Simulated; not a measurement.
# LaNi9I2, r2SCAN: a self-consistent calculation at fixed positions

Program: an electronic-structure code (development build), plane waves with its own PAW datasets. The cell is a known structure type with other elements put in, at an estimated volume. It was generated, and needn't be a real material.

## Input

Lengths are in Å, energies in eV and positions fractional. Keys for the starting density, mixing and convergence are left out.

```yaml
crystal:
  lattice:
    - [5.385699, 0.0, 0.0]
    - [-2.69285, 4.664157, 0.0]
    - [0.0, -3.109434, 8.704367]
  atoms:
    - { symbol: La, position: [0.0, 0.0, 0.0] }
    - { symbol: Ni, position: [0.5, 0.0001, 0.5001] }
    - { symbol: Ni, position: [0.66645, 0.3328, 0.99925] }
    - { symbol: Ni, position: [0.33355, 0.6672, 0.00075] }
    - { symbol: Ni, position: [0.58665, 0.6694, 0.25605] }
    - { symbol: Ni, position: [0.58665, 0.1733, 0.25605] }
    - { symbol: Ni, position: [0.08275, 0.6694, 0.25605] }
    - { symbol: Ni, position: [0.41335, 0.3306, 0.74395] }
    - { symbol: Ni, position: [0.91725, 0.3306, 0.74395] }
    - { symbol: Ni, position: [0.41335, 0.8267, 0.74395] }
    - { symbol: I, position: [0.1447, 0.2894, 0.4341] }
    - { symbol: I, position: [0.8553, 0.7106, 0.5659] }
kpoints:
  mp_grid: { grid: [4, 4, 2], shift: [0.0, 0.0, 0.5] }
magnetization:
  spin_polarized: false
scf:
  occupations: { method: fermi_dirac }
  lower_state_search: "off"
hamiltonian:
  pseudopotentials: { kind: paw }
  xc: r2scan
basis:
  ecutwfc: 500
```

## Result

- Free energy: -73922.0101 eV per cell, -6160.1675 eV per atom (its zero depends on the PAW datasets)
- Energy extrapolated to zero smearing: -73921.5928 eV per cell
- Valence electrons: 207
- k-points at the start of the run: 16
- Spin: not polarised

Electrons near each atom are the smooth valence density's integral over a sphere (radii in Å: La 1.40, Ni 1.38, I 1.40). The spheres may overlap, only waves up to 11 Å⁻¹ are summed, and the values aren't ionic charges.

| Atom | Electrons |
|---|---|
| La 1 | 8.04 |
| Ni 2 | 17.38 |
| Ni 3 | 17.35 |
| Ni 4 | 17.35 |
| Ni 5 | 17.32 |
| Ni 6 | 17.32 |
| Ni 7 | 17.32 |
| Ni 8 | 17.32 |
| Ni 9 | 17.32 |
| Ni 10 | 17.32 |
| I 11 | 15.09 |
| I 12 | 15.09 |

Long-wave Fourier components of the smooth valence density, as its integral over the cell times exp(-iG·r), in electrons:

| h k l | d, Å | Re | Im |
|---|---|---|---|
| 0 0 1 | 8.704 | -5.88 | 0.01 |
| 0 1 -1 | 4.591 | -35.5 | 0.00 |
| 1 0 0 | 4.591 | -35.5 | 0.00 |
| 1 -1 0 | 4.591 | -35.5 | -0.01 |
| 1 0 -1 | 4.392 | -15.7 | 0.01 |
| 0 1 0 | 4.392 | -15.7 | -0.01 |
| 1 -1 1 | 4.392 | -15.7 | 0.00 |
| 0 0 2 | 4.352 | -22.7 | -0.02 |
| 0 1 -2 | 3.795 | 1.40 | 0.01 |
| 1 0 1 | 3.795 | 1.39 | -0.01 |
| 1 -1 -1 | 3.795 | 1.38 | 0.02 |
| 1 0 -2 | 3.479 | -2.09 | -0.02 |
| 0 1 1 | 3.479 | -2.09 | 0.02 |
| 1 -1 2 | 3.479 | -2.11 | 0.01 |

This state isn't known to be the ground state.
